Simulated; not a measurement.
# W6B6Co2, PBEsol: a self-consistent calculation at fixed positions

Program: an electronic-structure code (development build), plane waves with its own PAW datasets. The cell matches entry 1510898 of the Crystallography Open Database, at 0.997 times its volume per atom.

## Input

Lengths are in Å, energies in eV and positions fractional. Keys for the starting density, mixing and convergence are left out.

```yaml
crystal:
  lattice:
    - [1.58474801, 4.20634975, 0.0]
    - [1.58474801, -4.20634975, 0.0]
    - [0.0, 0.0, -10.71615296]
  atoms:
    - { symbol: W, position: [0.2101, 0.7899, 0.8936], spin: 1.0 }
    - { symbol: W, position: [0.7899, 0.2101, 0.3936], spin: 1.0 }
    - { symbol: W, position: [0.7899, 0.2101, 0.1064], spin: 1.0 }
    - { symbol: W, position: [0.2101, 0.7899, 0.6064], spin: 1.0 }
    - { symbol: B, position: [0.9071, 0.0929, 0.8864] }
    - { symbol: B, position: [0.0929, 0.9071, 0.3864] }
    - { symbol: B, position: [0.0929, 0.9071, 0.1136] }
    - { symbol: B, position: [0.9071, 0.0929, 0.6136] }
    - { symbol: W, position: [0.5, 0.5, 0.75], spin: 1.0 }
    - { symbol: W, position: [0.5, 0.5, 0.25], spin: 1.0 }
    - { symbol: B, position: [0.7953, 0.2047, 0.75] }
    - { symbol: B, position: [0.2047, 0.7953, 0.25] }
    - { symbol: Co, position: [0.5, 0.5, 0.0], spin: 3.0 }
    - { symbol: Co, position: [0.5, 0.5, 0.5], spin: 3.0 }
kpoints:
  mp_grid: { grid: [6, 6, 2], shift: [0.5, 0.5, 0.5] }
magnetization:
  spin_polarized: true
scf:
  occupations: { method: fermi_dirac }
hamiltonian:
  pseudopotentials: { kind: paw }
  xc: pbesol
basis:
  ecutwfc: 420
```

## Result

- Free energy: -72648.0260 eV per cell, -5189.1447 eV per atom (its zero depends on the PAW datasets)
- Energy extrapolated to zero smearing: -72647.9283 eV per cell
- Valence electrons: 136
- k-points at the start of the run: 12
- Spin: collinear, with every site's spin moment under 0.01 μB

Electrons near each atom are the smooth valence density's integral over a sphere (radii in Å: W 1.40, B 1.15, Co 1.39). The spheres may overlap, only waves up to 11 Å⁻¹ are summed, and the values aren't ionic charges.

| Atom | Electrons |
|---|---|
| W 1 | 12.81 |
| W 2 | 12.81 |
| W 3 | 12.81 |
| W 4 | 12.81 |
| B 5 | 3.37 |
| B 6 | 3.37 |
| B 7 | 3.37 |
| B 8 | 3.37 |
| W 9 | 12.95 |
| W 10 | 12.95 |
| B 11 | 3.56 |
| B 12 | 3.56 |
| Co 13 | 17.63 |
| Co 14 | 17.63 |

Long-wave Fourier components of the smooth valence density, as its integral over the cell times exp(-iG·r), in electrons:

| h k l | d, Å | Re | Im |
|---|---|---|---|
| 0 0 2 | 5.358 | 15.3 | 0.00 |
| 1 -1 0 | 4.206 | 13.8 | 0.00 |
| 1 -1 1 | 3.916 | 4.57 | 0.00 |
| 1 -1 -1 | 3.916 | -4.57 | 0.00 |
| 1 -1 2 | 3.309 | 6.62 | 0.00 |
| 1 -1 -2 | 3.309 | 6.62 | 0.00 |
| 0 1 0 | 2.966 | -27.2 | 0.00 |
| 1 0 0 | 2.966 | -27.2 | 0.00 |
| 0 1 1 | 2.858 | -12.3 | 0.00 |
| 0 1 -1 | 2.858 | 12.3 | 0.00 |
| 1 0 1 | 2.858 | 12.3 | 0.00 |
| 1 0 -1 | 2.858 | -12.3 | 0.00 |
| 1 -1 3 | 2.723 | 8.90 | 0.00 |
| 1 -1 -3 | 2.723 | -8.90 | 0.00 |

This state isn't known to be the ground state.
